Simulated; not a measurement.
# O4F8Sn8, r2SCAN: a self-consistent calculation at fixed positions

Program: an electronic-structure code (development build), plane waves with its own PAW datasets. The cell is a crystal's, with a point defect. It was generated, and needn't be a real material.

## Input

Lengths are in Å, energies in eV and positions fractional. Keys for the starting density, mixing and convergence are left out.

```yaml
crystal:
  lattice:
    - [4.747809, 4.083468, 0.080209]
    - [4.10783, -4.066958, 5.029854]
    - [5.407669, -4.122862, -4.956509]
  atoms:
    - { symbol: O, position: [0.3966, 0.867539, 0.532348] }
    - { symbol: O, position: [0.419676, 0.35763, 0.020663] }
    - { symbol: O, position: [0.631947, 0.663235, 0.957375] }
    - { symbol: O, position: [0.593757, 0.131457, 0.441927] }
    - { symbol: F, position: [0.815139, 0.842698, 0.643949] }
    - { symbol: F, position: [0.871109, 0.368947, 0.152612] }
    - { symbol: F, position: [0.527156, 0.966023, 0.177356] }
    - { symbol: F, position: [0.506176, 0.426083, 0.676034] }
    - { symbol: F, position: [0.128494, 0.638862, 0.863051] }
    - { symbol: Sn, position: [0.135403, 0.10324, 0.362179] }
    - { symbol: F, position: [0.490777, 0.533756, 0.338029] }
    - { symbol: F, position: [0.499122, 0.021151, 0.82743] }
    - { symbol: Sn, position: [0.336017, 0.608919, 0.08322] }
    - { symbol: Sn, position: [0.289371, 0.105832, 0.633911] }
    - { symbol: Sn, position: [0.676549, 0.900963, 0.412371] }
    - { symbol: Sn, position: [0.669127, 0.415749, 0.923255] }
    - { symbol: F, position: [0.181496, 0.617109, 0.589868] }
    - { symbol: Sn, position: [0.24712, 0.116294, 0.10595] }
    - { symbol: Sn, position: [0.797646, 0.864768, 0.881029] }
    - { symbol: Sn, position: [0.762812, 0.37412, 0.375685] }
kpoints:
  mp_grid: { grid: [3, 3, 3], shift: [0.0, 0.5, 0.0] }
magnetization:
  spin_polarized: false
scf:
  occupations: { method: fermi_dirac }
  lower_state_search: "off"
hamiltonian:
  pseudopotentials: { kind: paw }
  xc: r2scan
basis:
  ecutwfc: 500
```

## Result

- Free energy: -57048.5401 eV per cell, -2852.4270 eV per atom (its zero depends on the PAW datasets)
- Energy extrapolated to zero smearing: -57048.3804 eV per cell
- Valence electrons: 192
- k-points at the start of the run: 14
- Spin: not polarised

Electrons near each atom are the smooth valence density's integral over a sphere (radii in Å: O 0.95, F 0.96, Sn 1.40). The spheres may overlap, only waves up to 11 Å⁻¹ are summed, and the values aren't ionic charges.

| Atom | Electrons |
|---|---|
| O 1 | 5.67 |
| O 2 | 6.00 |
| O 3 | 5.95 |
| O 4 | 5.82 |
| F 5 | 6.77 |
| F 6 | 6.79 |
| F 7 | 6.73 |
| F 8 | 6.62 |
| F 9 | 6.63 |
| Sn 10 | 12.65 |
| F 11 | 6.70 |
| F 12 | 6.72 |
| Sn 13 | 12.26 |
| Sn 14 | 12.09 |
| Sn 15 | 12.75 |
| Sn 16 | 13.13 |
| F 17 | 6.50 |
| Sn 18 | 12.59 |
| Sn 19 | 12.50 |
| Sn 20 | 12.42 |

Long-wave Fourier components of the smooth valence density, as the integral over the cell of the density times exp(-iG·r), in electrons:

| h k l | d, Å | Re | Im |
|---|---|---|---|
| 0 0 1 | 8.121 | 2.92 | -6.40 |
| 0 1 0 | 7.474 | 9.51 | -4.18 |
| 0 1 1 | 6.185 | -43.4 | 5.11 |
| 1 0 0 | 6.178 | -37.0 | 3.52 |
| 1 0 1 | 5.314 | -6.28 | -0.97 |
| 0 1 -1 | 5.001 | -3.56 | 4.76 |
| 1 1 0 | 4.846 | -6.14 | -7.30 |
| 1 1 1 | 4.721 | -24.2 | -5.18 |
| 1 -1 0 | 4.682 | 10.3 | -9.44 |
| 1 0 -1 | 4.598 | -2.04 | -1.03 |
| 1 -1 -1 | 4.089 | -4.60 | -7.76 |
| 0 0 2 | 4.060 | 18.2 | 10.9 |
| 1 -1 1 | 4.024 | 19.5 | 3.36 |
| 0 1 2 | 3.931 | -9.67 | 6.24 |

This state isn't known to be the ground state.
